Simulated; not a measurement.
# K2Au2Sb2, r2SCANh: a self-consistent calculation at fixed positions

Program: an electronic-structure code (development build), plane waves with its own PAW datasets. The cell is a known structure type with other elements put in, then strained and with its atoms displaced. It was generated, and needn't be a real material.

## Input

Lengths are in Å, energies in eV and positions fractional. Keys for the starting density, mixing and convergence are left out.

```yaml
crystal:
  lattice:
    - [4.602849, -0.103121, -0.05497]
    - [-2.39073, 4.135576, 0.112681]
    - [-0.127133, 0.22752, 10.762401]
  atoms:
    - { symbol: K, position: [0.951711, 0.976285, 0.990348] }
    - { symbol: K, position: [0.987495, 0.993425, 0.498277] }
    - { symbol: Au, position: [0.27537, 0.585021, 0.735035] }
    - { symbol: Au, position: [0.664735, 0.333322, 0.264738] }
    - { symbol: Sb, position: [0.411663, 0.66855, 0.258521] }
    - { symbol: Sb, position: [0.611757, 0.281039, 0.717663] }
kpoints:
  mp_grid: { grid: [3, 3, 1], shift: [0, 0, 0] }
magnetization:
  spin_polarized: false
scf:
  occupations: { method: methfessel_paxton, width: 0.0153 }
hamiltonian:
  pseudopotentials: { kind: paw }
  xc: r2scanh
basis:
  ecutwfc: 500
```

## Result

The hybrid ran on the mesh above. Its free energy and density were then corrected to a 5×5×2 mesh, by adding the change that an r2SCAN run showed between the two meshes.

- Free energy: -42409.7342 eV per cell, -7068.2890 eV per atom (its zero depends on the PAW datasets)
- Valence electrons: 86
- k-points at the start of the run: 5
- Spin: not polarised

Electrons near each atom are the smooth valence density's integral over a sphere (radii in Å: K 1.40, Au 1.40, Sb 1.40). The spheres may overlap, only waves up to 11 Å⁻¹ are summed, and the values aren't ionic charges.

| Atom | Electrons |
|---|---|
| K 1 | 7.80 |
| K 2 | 7.84 |
| Au 3 | 17.90 |
| Au 4 | 17.93 |
| Sb 5 | 13.19 |
| Sb 6 | 13.14 |

Long-wave Fourier components of the smooth valence density, as its integral over the cell times exp(-iG·r), in electrons:

| h k l | d, Å | Re | Im |
|---|---|---|---|
| 0 0 1 | 10.753 | -7.10 | 0.15 |
| 0 0 2 | 5.377 | -41.5 | -2.61 |
| 1 -1 0 | 4.083 | -5.69 | 3.43 |
| 0 1 0 | 4.078 | -14.8 | -5.17 |
| 1 0 0 | 3.933 | -14.8 | 1.76 |
| 1 -1 -1 | 3.869 | 7.71 | 4.52 |
| 0 1 1 | 3.866 | 2.58 | 1.17 |
| 1 -1 1 | 3.767 | -3.49 | -0.63 |
| 0 1 -1 | 3.762 | 2.21 | 4.21 |
| 1 0 1 | 3.695 | 15.7 | 6.56 |
| 1 0 -1 | 3.693 | -10.4 | -5.72 |
| 0 0 3 | 3.584 | 14.6 | 2.51 |
| 1 -1 -2 | 3.317 | 26.4 | -3.79 |
| 0 1 2 | 3.316 | 32.7 | 7.70 |

This state isn't known to be the ground state.
